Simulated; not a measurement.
# Ta6Sb2, a composed functional: a self-consistent calculation at fixed positions

Program: an electronic-structure code (development build), plane waves with its own PAW datasets. The cell matches entry 1538657 of the Crystallography Open Database, at 1.006 times its volume per atom.

## Input

Lengths are in Å, energies in eV and positions fractional. Keys for the starting density, mixing and convergence are left out.

```yaml
crystal:
  lattice:
    - [5.276037, 0.0, 0.0]
    - [0.0, 5.276037, 0.0]
    - [0.0, 0.0, 5.276037]
  atoms:
    - { symbol: Ta, position: [0.25, 0.0, 0.5] }
    - { symbol: Ta, position: [0.5, 0.75, 0.0] }
    - { symbol: Ta, position: [0.75, 0.0, 0.5] }
    - { symbol: Ta, position: [0.5, 0.25, 0.0] }
    - { symbol: Ta, position: [0.0, 0.5, 0.75] }
    - { symbol: Ta, position: [0.0, 0.5, 0.25] }
    - { symbol: Sb, position: [0.0, 0.0, 0.0] }
    - { symbol: Sb, position: [0.5, 0.5, 0.5] }
kpoints:
  mp_grid: { grid: [4, 4, 4], shift: [0.0, 0.0, 0.0] }
magnetization:
  spin_polarized: false
scf:
  occupations: { method: tetrahedron }
  lower_state_search: "off"
hamiltonian:
  pseudopotentials: { kind: paw }
  xc: { exchange: rpw86, correlation: pbe }
basis:
  ecutwfc: 420
```

## Result

- Free energy: -73097.0093 eV per cell, -9137.1262 eV per atom (its zero depends on the PAW datasets)
- Valence electrons: 108
- k-points at the start of the run: 10
- Spin: not polarised

Electrons near each atom are the smooth valence density's integral over a sphere (radii in Å: Ta 1.40, Sb 1.40). The spheres may overlap, only waves up to 11 Å⁻¹ are summed, and the values aren't ionic charges.

| Atom | Electrons |
|---|---|
| Ta 1 | 11.35 |
| Ta 2 | 11.35 |
| Ta 3 | 11.35 |
| Ta 4 | 11.35 |
| Ta 5 | 11.35 |
| Ta 6 | 11.35 |
| Sb 7 | 13.42 |
| Sb 8 | 13.42 |

Long-wave Fourier components of the smooth valence density, as its integral over the cell times exp(-iG·r), in electrons:

| h k l | d, Å | Re | Im |
|---|---|---|---|
| 0 1 1 | 3.731 | 4.25 | 0.00 |
| 0 1 -1 | 3.731 | 4.25 | 0.00 |
| 1 0 1 | 3.731 | 4.25 | 0.00 |
| 1 0 -1 | 3.731 | 4.25 | 0.00 |
| 1 1 0 | 3.731 | 4.25 | 0.00 |
| 1 -1 0 | 3.731 | 4.25 | 0.00 |
| 0 0 2 | 2.638 | 27.1 | 0.00 |
| 0 2 0 | 2.638 | 27.1 | 0.00 |
| 2 0 0 | 2.638 | 27.1 | 0.00 |
| 0 1 2 | 2.360 | 18.5 | 0.00 |
| 0 1 -2 | 2.360 | 18.5 | 0.00 |
| 0 2 1 | 2.360 | -18.5 | 0.00 |
| 0 2 -1 | 2.360 | -18.5 | 0.00 |
| 1 0 2 | 2.360 | -18.5 | 0.00 |

This state isn't known to be the ground state.
